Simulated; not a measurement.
# Zn4Ca2Sb4, LDA: a self-consistent calculation at fixed positions

Program: an electronic-structure code (development build), plane waves with its own PAW datasets. The cell is a known structure type with other elements put in, at an estimated volume, with no exact symmetry. It was generated, and needn't be a real material.

## Input

Lengths are in Å, energies in eV and positions fractional. Keys for the starting density, mixing and convergence are left out.

```yaml
crystal:
  lattice:
    - [6.57296211, 3.77334454, 0.16877303]
    - [-2.10790457, 3.62944105, 0.0238036]
    - [0.12182633, 0.11653144, 7.39211312]
  atoms:
    - { symbol: Zn, position: [0.157759, 0.543108, 0.629154] }
    - { symbol: Zn, position: [0.651819, 0.997395, 0.636743] }
    - { symbol: Zn, position: [0.326043, 0.02513, 0.356506] }
    - { symbol: Zn, position: [0.829594, 0.489149, 0.372805] }
    - { symbol: Ca, position: [0.980999, 0.983686, 0.005461] }
    - { symbol: Ca, position: [0.506045, 0.493427, 0.023303] }
    - { symbol: Sb, position: [0.187001, 0.566237, 0.242348] }
    - { symbol: Sb, position: [0.665946, 0.937806, 0.255947] }
    - { symbol: Sb, position: [0.341378, 0.971073, 0.771984] }
    - { symbol: Sb, position: [0.830611, 0.47187, 0.75202] }
kpoints:
  mp_grid: { grid: [3, 4, 3], shift: [0.5, 0.0, 0.0] }
magnetization:
  spin_polarized: false
scf:
  occupations: { method: fermi_dirac }
  lower_state_search: "off"
hamiltonian:
  pseudopotentials: { kind: paw }
  xc: lda
basis:
  ecutwfc: 420
```

## Result

- Free energy: -41876.7380 eV per cell, -4187.6738 eV per atom (its zero depends on the PAW datasets)
- Energy extrapolated to zero smearing: -41876.7247 eV per cell
- Valence electrons: 128
- k-points at the start of the run: 19
- Spin: not polarised

Electrons near each atom are the smooth valence density's integral over a sphere (radii in Å: Zn 1.40, Ca 1.40, Sb 1.40). The spheres may overlap, only waves up to 11 Å⁻¹ are summed, and the values aren't ionic charges.

| Atom | Electrons |
|---|---|
| Zn 1 | 11.24 |
| Zn 2 | 11.33 |
| Zn 3 | 11.38 |
| Zn 4 | 11.29 |
| Ca 5 | 8.53 |
| Ca 6 | 8.60 |
| Sb 7 | 13.38 |
| Sb 8 | 13.40 |
| Sb 9 | 13.34 |
| Sb 10 | 13.36 |

Long-wave Fourier components of the smooth valence density, as its integral over the cell times exp(-iG·r), in electrons:

| h k l | d, Å | Re | Im |
|---|---|---|---|
| 1 0 0 | 7.573 | -2.61 | 0.69 |
| 0 0 1 | 7.386 | -10.0 | -1.85 |
| 1 0 1 | 5.409 | -2.88 | 0.26 |
| 1 0 -1 | 5.174 | 1.08 | -2.62 |
| 0 1 0 | 4.197 | 0.31 | 9.90 |
| 2 0 0 | 3.787 | -26.9 | 1.09 |
| 0 0 2 | 3.693 | -32.7 | 0.37 |
| 1 -1 0 | 3.679 | -29.8 | -1.39 |
| 0 1 1 | 3.667 | 5.94 | 0.75 |
| 1 1 0 | 3.663 | -20.2 | -0.84 |
| 0 1 -1 | 3.631 | -3.21 | -0.26 |
| 2 0 1 | 3.432 | 13.0 | 7.90 |
| 1 0 2 | 3.379 | 3.34 | 1.63 |
| 1 1 1 | 3.323 | 33.4 | 0.27 |

This state isn't known to be the ground state.
